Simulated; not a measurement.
# Pt6La6B2C2, r2SCAN: a self-consistent calculation at fixed positions

Program: an electronic-structure code (development build), plane waves with its own PAW datasets. The cell is a known structure type with other elements put in, at an estimated volume. It was generated, and needn't be a real material.

## Input

Lengths are in Å, energies in eV and positions fractional. Keys for the starting density, mixing and convergence are left out.

```yaml
crystal:
  lattice:
    - [7.674902, 0.0, 0.0]
    - [0.0, 3.632014, 0.0]
    - [-1.989394, 0.0, 10.409025]
  atoms:
    - { symbol: Pt, position: [0.6459, 0.75, 0.59389] }
    - { symbol: Pt, position: [0.3541, 0.25, 0.40611] }
    - { symbol: La, position: [0.28168, 0.75, 0.59927] }
    - { symbol: La, position: [0.71832, 0.25, 0.40073] }
    - { symbol: Pt, position: [0.0917, 0.25, 0.12468] }
    - { symbol: Pt, position: [0.9083, 0.75, 0.87532] }
    - { symbol: La, position: [0.61087, 0.25, 0.80914] }
    - { symbol: La, position: [0.38913, 0.75, 0.19086] }
    - { symbol: Pt, position: [0.0235, 0.25, 0.63356] }
    - { symbol: Pt, position: [0.9765, 0.75, 0.36644] }
    - { symbol: La, position: [0.2036, 0.25, 0.88607] }
    - { symbol: La, position: [0.7964, 0.75, 0.11393] }
    - { symbol: B, position: [0.5286, 0.25, 0.0399] }
    - { symbol: B, position: [0.4714, 0.75, 0.9601] }
    - { symbol: C, position: [0.3931, 0.75, 0.8168] }
    - { symbol: C, position: [0.6069, 0.25, 0.1832] }
kpoints:
  mp_grid: { grid: [3, 5, 2], shift: [0.5, 0.0, 0.5] }
magnetization:
  spin_polarized: false
scf:
  occupations: { method: fermi_dirac, width: 0.0149 }
  lower_state_search: "off"
hamiltonian:
  pseudopotentials: { kind: paw }
  xc: r2scan
basis:
  ecutwfc: 500
```

## Result

- Free energy: -113630.0421 eV per cell, -7101.8776 eV per atom (its zero depends on the PAW datasets)
- Energy extrapolated to zero smearing: -113630.0373 eV per cell
- Valence electrons: 188
- k-points at the start of the run: 9
- Spin: not polarised

Electrons near each atom are the smooth valence density's integral over a sphere (radii in Å: Pt 1.40, La 1.40, B 1.15, C 1.06). The spheres may overlap, only waves up to 11 Å⁻¹ are summed, and the values aren't ionic charges.

| Atom | Electrons |
|---|---|
| Pt 1 | 17.10 |
| Pt 2 | 17.10 |
| La 3 | 8.61 |
| La 4 | 8.61 |
| Pt 5 | 17.10 |
| Pt 6 | 17.10 |
| La 7 | 8.52 |
| La 8 | 8.52 |
| Pt 9 | 17.05 |
| Pt 10 | 17.05 |
| La 11 | 8.55 |
| La 12 | 8.55 |
| B 13 | 3.33 |
| B 14 | 3.33 |
| C 15 | 4.18 |
| C 16 | 4.18 |

Long-wave Fourier components of the smooth valence density, as its integral over the cell times exp(-iG·r), in electrons:

| h k l | d, Å | Re | Im |
|---|---|---|---|
| 0 0 1 | 10.409 | -12.5 | 0.00 |
| 1 0 0 | 7.538 | 16.9 | 0.00 |
| 1 0 -1 | 6.736 | 16.9 | 0.00 |
| 0 0 2 | 5.205 | 3.62 | 0.00 |
| 1 0 -2 | 4.717 | -1.31 | 0.00 |
| 1 0 2 | 3.950 | -3.36 | 0.00 |
| 2 0 -1 | 3.778 | -6.66 | 0.00 |
| 2 0 0 | 3.769 | 15.9 | 0.00 |
| 0 0 3 | 3.470 | -6.87 | 0.00 |
| 0 1 1 | 3.429 | -8.80 | 0.00 |
| 0 1 -1 | 3.429 | 8.80 | 0.00 |
| 1 0 -3 | 3.404 | 16.0 | 0.00 |
| 2 0 -2 | 3.368 | 32.2 | 0.00 |
| 2 0 1 | 3.349 | 9.66 | 0.00 |

This state isn't known to be the ground state.
